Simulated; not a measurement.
# Eu2As2Ag2, ωPBEh: a self-consistent calculation at fixed positions

Program: an electronic-structure code (development build), plane waves with its own PAW datasets. The cell matches entry 7209306 of the Crystallography Open Database, at 1.018 times its volume per atom.

## Input

Lengths are in Å, energies in eV and positions fractional. Keys for the starting density, mixing and convergence are left out.

```yaml
crystal:
  lattice:
    - [2.271289, 3.933988, 0.0]
    - [-2.271289, 3.933988, 0.0]
    - [0.0, 0.0, 8.154713]
  atoms:
    - { symbol: Eu, position: [0.0, 0.0, 0.0], spin: 7.0 }
    - { symbol: Eu, position: [0.0, 0.0, 0.5], spin: 7.0 }
    - { symbol: As, position: [0.3333, 0.3334, 0.25] }
    - { symbol: As, position: [0.6666, 0.6667, 0.75] }
    - { symbol: Ag, position: [0.3333, 0.3334, 0.75] }
    - { symbol: Ag, position: [0.6666, 0.6667, 0.25] }
kpoints:
  mp_grid: { grid: [5, 5, 3], shift: [0, 0, 0] }
magnetization:
  spin_polarized: true
scf:
  occupations: { method: fermi_dirac, width: 0.0144 }
hamiltonian:
  pseudopotentials: { kind: paw }
  xc: wpbeh
basis:
  ecutwfc: 420
```

## Result

- Free energy: -42426.4595 eV per cell, -7071.0766 eV per atom (its zero depends on the PAW datasets)
- Energy extrapolated to zero smearing: -42426.4592 eV per cell
- Valence electrons: 102
- k-points at the start of the run: 18
- Spin: collinear
- Total spin moment of the cell: about 14.0 μB

Electrons near each atom are the smooth valence density's integral over a sphere (radii in Å: Eu 1.40, As 1.40, Ag 1.40). The spheres may overlap, only waves up to 11 Å⁻¹ are summed, and the values aren't ionic charges. The spin moments are the program's own, from other spheres that don't overlap.

| Atom | Electrons | Spin moment, μB |
|---|---|---|
| Eu 1 | 14.81 | 6.95 |
| Eu 2 | 14.81 | 6.95 |
| As 3 | 14.15 | -0.05 |
| As 4 | 14.15 | -0.05 |
| Ag 5 | 18.19 | -0.01 |
| Ag 6 | 18.19 | -0.01 |

Long-wave Fourier components of the smooth valence density, as its integral over the cell times exp(-iG·r), in electrons:

| h k l | d, Å | Re | Im |
|---|---|---|---|
| 0 0 2 | 4.077 | -29.7 | 0.00 |
| 1 1 0 | 3.934 | -2.87 | 0.00 |
| 0 1 0 | 3.934 | -2.88 | 0.01 |
| 1 0 0 | 3.934 | -2.88 | -0.01 |
| 1 1 1 | 3.543 | -4.96 | 0.00 |
| 1 1 -1 | 3.543 | 4.96 | 0.00 |
| 0 1 1 | 3.543 | 4.96 | 0.00 |
| 0 1 -1 | 3.543 | -4.96 | 0.00 |
| 1 0 1 | 3.543 | 4.96 | 0.00 |
| 1 0 -1 | 3.543 | -4.96 | 0.00 |
| 1 1 2 | 2.831 | 40.4 | 0.00 |
| 1 1 -2 | 2.831 | 40.4 | 0.00 |
| 0 1 2 | 2.831 | 40.4 | -0.01 |
| 0 1 -2 | 2.831 | 40.4 | -0.01 |

This state isn't known to be the ground state.
